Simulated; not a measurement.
# P2Fe2Se6, PBE: a self-consistent calculation at fixed positions

Program: an electronic-structure code (development build), plane waves with its own PAW datasets. The cell is strained, with displaced atoms. It was generated, and needn't be a real material.

## Input

Lengths are in Å, energies in eV and positions fractional. Keys for the starting density, mixing and convergence are left out.

```yaml
crystal:
  lattice:
    - [6.050584, -0.02076, -0.045451]
    - [-3.04327, 5.308772, -0.010181]
    - [-3.079166, 1.736482, 6.310889]
  atoms:
    - { symbol: P, position: [0.505962, 0.407127, 0.679756] }
    - { symbol: Fe, position: [0.812191, 0.099933, 0.53175] }
    - { symbol: Fe, position: [0.148567, 0.822566, 0.510728] }
    - { symbol: Se, position: [0.582021, 0.079641, 0.76727] }
    - { symbol: Se, position: [0.963767, 0.822254, 0.726948] }
    - { symbol: Se, position: [0.230428, 0.503607, 0.715132] }
    - { symbol: P, position: [0.463779, 0.607755, 0.278441] }
    - { symbol: Se, position: [0.426732, 0.943228, 0.227545] }
    - { symbol: Se, position: [0.136658, 0.254799, 0.234755] }
    - { symbol: Se, position: [0.797097, 0.612777, 0.269735] }
kpoints:
  mp_grid: { grid: [4, 4, 3], shift: [0.0, 0.0, 0.5] }
magnetization:
  spin_polarized: false
scf:
  occupations: { method: fermi_dirac, width: 0.0635 }
  lower_state_search: "off"
hamiltonian:
  pseudopotentials: { kind: paw }
  xc: pbe
basis:
  ecutwfc: 420
```

## Result

- Free energy: -43283.3887 eV per cell, -4328.3389 eV per atom (its zero depends on the PAW datasets)
- Energy extrapolated to zero smearing: -43283.3301 eV per cell
- Valence electrons: 138
- k-points at the start of the run: 26
- Spin: not polarised

Electrons near each atom are the smooth valence density's integral over a sphere (radii in Å: P 1.39, Fe 1.40, Se 1.40). The spheres may overlap, only waves up to 11 Å⁻¹ are summed, and the values aren't ionic charges.

| Atom | Electrons |
|---|---|
| P 1 | 4.96 |
| Fe 2 | 15.86 |
| Fe 3 | 16.37 |
| Se 4 | 15.24 |
| Se 5 | 15.39 |
| Se 6 | 15.46 |
| P 7 | 5.57 |
| Se 8 | 15.26 |
| Se 9 | 15.19 |
| Se 10 | 15.39 |

Long-wave Fourier components of the smooth valence density, as its integral over the cell times exp(-iG·r), in electrons:

| h k l | d, Å | Re | Im |
|---|---|---|---|
| 0 0 1 | 6.298 | -33.4 | 3.30 |
| 0 1 0 | 5.118 | 18.3 | 10.7 |
| 1 -1 -1 | 5.085 | 9.10 | 9.99 |
| 1 0 0 | 5.023 | 10.8 | -6.00 |
| 1 0 -1 | 4.619 | -13.7 | -5.53 |
| 0 1 1 | 4.596 | -10.6 | -3.11 |
| 1 -1 0 | 4.589 | -9.86 | 0.22 |
| 0 1 -1 | 3.548 | -6.54 | -12.2 |
| 1 -1 -2 | 3.530 | -14.4 | 1.36 |
| 1 0 1 | 3.475 | -16.8 | 2.13 |
| 0 0 2 | 3.149 | -44.5 | -15.1 |
| 1 0 -2 | 3.093 | 18.4 | 11.4 |
| 1 -1 1 | 3.061 | -1.31 | -7.77 |
| 1 -2 -1 | 3.059 | -17.5 | -16.8 |

This state isn't known to be the ground state.
